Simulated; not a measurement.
# P2S7TaCs, r2SCAN: a self-consistent calculation at fixed positions

Program: an electronic-structure code (development build), plane waves with its own PAW datasets. The cell is a known structure type with other elements put in, at an estimated volume. It was generated, and needn't be a real material.

## Input

Lengths are in Å, energies in eV and positions fractional. Keys for the starting density, mixing and convergence are left out.

```yaml
crystal:
  lattice:
    - [4.303305, 4.761904, 0.0]
    - [4.303305, -4.761904, 0.0]
    - [0.956844, 0.0, -6.664754]
  atoms:
    - { symbol: P, position: [0.9455, 0.6605, 0.5806] }
    - { symbol: P, position: [0.3395, 0.0545, 0.4194] }
    - { symbol: S, position: [0.6826, 0.6338, 0.7743] }
    - { symbol: S, position: [0.3662, 0.3174, 0.2257] }
    - { symbol: S, position: [0.8561, 0.5295, 0.3352] }
    - { symbol: S, position: [0.4705, 0.1439, 0.6648] }
    - { symbol: S, position: [0.1842, 0.5564, 0.7199] }
    - { symbol: S, position: [0.4436, 0.8158, 0.2801] }
    - { symbol: S, position: [0.0068, 0.9932, 0.5] }
    - { symbol: Ta, position: [0.4975, 0.5025, 0.5] }
    - { symbol: Cs, position: [0.89532, 0.10468, 0.0] }
kpoints:
  mp_grid: { grid: [3, 3, 3], shift: [0.5, 0.5, 0.0] }
magnetization:
  spin_polarized: false
scf:
  occupations: { method: fermi_dirac }
  lower_state_search: "off"
hamiltonian:
  pseudopotentials: { kind: paw }
  xc: r2scan
basis:
  ecutwfc: 500
```

## Result

- Free energy: -23496.6746 eV per cell, -2136.0613 eV per atom (its zero depends on the PAW datasets)
- Energy extrapolated to zero smearing: -23496.6266 eV per cell
- Valence electrons: 74
- k-points at the start of the run: 10
- Spin: not polarised

Electrons near each atom are the smooth valence density's integral over a sphere (radii in Å: P 1.39, S 1.32, Ta 1.40, Cs 1.40). The spheres may overlap, only waves up to 11 Å⁻¹ are summed, and the values aren't ionic charges.

| Atom | Electrons |
|---|---|
| P 1 | 5.64 |
| P 2 | 5.64 |
| S 3 | 5.56 |
| S 4 | 5.56 |
| S 5 | 5.55 |
| S 6 | 5.55 |
| S 7 | 5.59 |
| S 8 | 5.59 |
| S 9 | 5.52 |
| Ta 10 | 11.34 |
| Cs 11 | 6.68 |

Long-wave Fourier components of the smooth valence density, as its integral over the cell times exp(-iG·r), in electrons:

| h k l | d, Å | Re | Im |
|---|---|---|---|
| 0 0 1 | 6.665 | -21.6 | 0.00 |
| 0 1 0 | 6.350 | -8.87 | 0.70 |
| 1 0 0 | 6.350 | -8.87 | -0.70 |
| 0 1 1 | 4.862 | 6.30 | -8.14 |
| 1 0 1 | 4.862 | 6.30 | 8.14 |
| 1 -1 0 | 4.762 | 12.1 | -4.88 |
| 0 1 -1 | 4.372 | 11.2 | -1.62 |
| 1 0 -1 | 4.372 | 11.2 | 1.62 |
| 1 1 0 | 4.260 | 3.59 | 0.00 |
| 1 -1 1 | 3.874 | -6.18 | 10.6 |
| 1 -1 -1 | 3.874 | -6.18 | 10.6 |
| 1 1 1 | 3.846 | -7.73 | 0.00 |
| 1 1 -1 | 3.378 | 3.20 | 0.00 |
| 0 0 2 | 3.332 | 1.37 | 0.00 |

This state isn't known to be the ground state.
